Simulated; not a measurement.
# F2B2N2H10, r2SCAN: a self-consistent calculation at fixed positions

Program: an electronic-structure code (development build), plane waves with its own PAW datasets. The cell is a known structure type with other elements put in, at an estimated volume. It was generated, and needn't be a real material.

## Input

Lengths are in Å, energies in eV and positions fractional. Keys for the starting density, mixing and convergence are left out.

```yaml
crystal:
  lattice:
    - [3.074841, 2.717102, 0.0]
    - [3.074841, -2.717102, 0.0]
    - [0.0, 0.0, -7.607061]
  atoms:
    - { symbol: F, position: [0.65433, 0.34567, 0.15496] }
    - { symbol: F, position: [0.34567, 0.65433, 0.65496] }
    - { symbol: B, position: [0.8555, 0.1445, 0.9748] }
    - { symbol: B, position: [0.1445, 0.8555, 0.4748] }
    - { symbol: "N", position: [0.1028, 0.8972, 0.0465] }
    - { symbol: "N", position: [0.8972, 0.1028, 0.5465] }
    - { symbol: H, position: [0.97, 0.316, 0.908] }
    - { symbol: H, position: [0.03, 0.684, 0.408] }
    - { symbol: H, position: [0.684, 0.03, 0.908] }
    - { symbol: H, position: [0.316, 0.97, 0.408] }
    - { symbol: H, position: [0.212899, 0.787101, 0.951919] }
    - { symbol: H, position: [0.787101, 0.212899, 0.451919] }
    - { symbol: H, position: [0.011496, 0.7436, 0.116048] }
    - { symbol: H, position: [0.988504, 0.2564, 0.616048] }
    - { symbol: H, position: [0.2564, 0.988504, 0.116048] }
    - { symbol: H, position: [0.7436, 0.011496, 0.616048] }
kpoints:
  mp_grid: { grid: [5, 5, 3], shift: [0.0, 0.0, 0.5] }
magnetization:
  spin_polarized: false
scf:
  occupations: { method: fermi_dirac }
  lower_state_search: "off"
hamiltonian:
  pseudopotentials: { kind: paw }
  xc: r2scan
basis:
  ecutwfc: 500
```

## Result

- Free energy: -2863.7730 eV per cell, -178.9858 eV per atom (its zero depends on the PAW datasets)
- Energy extrapolated to zero smearing: -2863.7730 eV per cell
- Valence electrons: 40
- k-points at the start of the run: 18
- Spin: not polarised

Electrons near each atom are the smooth valence density's integral over a sphere (radii in Å: F 0.96, B 1.15, N 1.02, H 0.66). The spheres may overlap, only waves up to 11 Å⁻¹ are summed, and the values aren't ionic charges.

| Atom | Electrons |
|---|---|
| F 1 | 6.69 |
| F 2 | 6.69 |
| B 3 | 4.21 |
| B 4 | 4.21 |
| N 5 | 5.98 |
| N 6 | 5.98 |
| H 7 | 0.97 |
| H 8 | 0.97 |
| H 9 | 0.97 |
| H 10 | 0.97 |
| H 11 | 1.11 |
| H 12 | 1.11 |
| H 13 | 1.12 |
| H 14 | 1.12 |
| H 15 | 1.12 |
| H 16 | 1.12 |

Long-wave Fourier components of the smooth valence density, as its integral over the cell times exp(-iG·r), in electrons:

| h k l | d, Å | Re | Im |
|---|---|---|---|
| 0 1 0 | 4.072 | 4.37 | 0.00 |
| 1 0 0 | 4.072 | 4.37 | 0.00 |
| 0 0 2 | 3.804 | 8.24 | -13.2 |
| 0 1 1 | 3.590 | -4.73 | -3.04 |
| 0 1 -1 | 3.590 | 4.73 | -3.04 |
| 1 0 1 | 3.590 | 4.73 | 3.04 |
| 1 0 -1 | 3.590 | -4.73 | 3.04 |
| 1 1 0 | 3.075 | 21.5 | 0.00 |
| 0 1 2 | 2.780 | 8.68 | 3.13 |
| 0 1 -2 | 2.780 | 8.68 | -3.13 |
| 1 0 2 | 2.780 | 8.68 | 3.13 |
| 1 0 -2 | 2.780 | 8.68 | -3.13 |
| 1 -1 0 | 2.717 | -5.27 | 0.00 |
| 1 -1 1 | 2.559 | -12.2 | -8.81 |

This state isn't known to be the ground state.
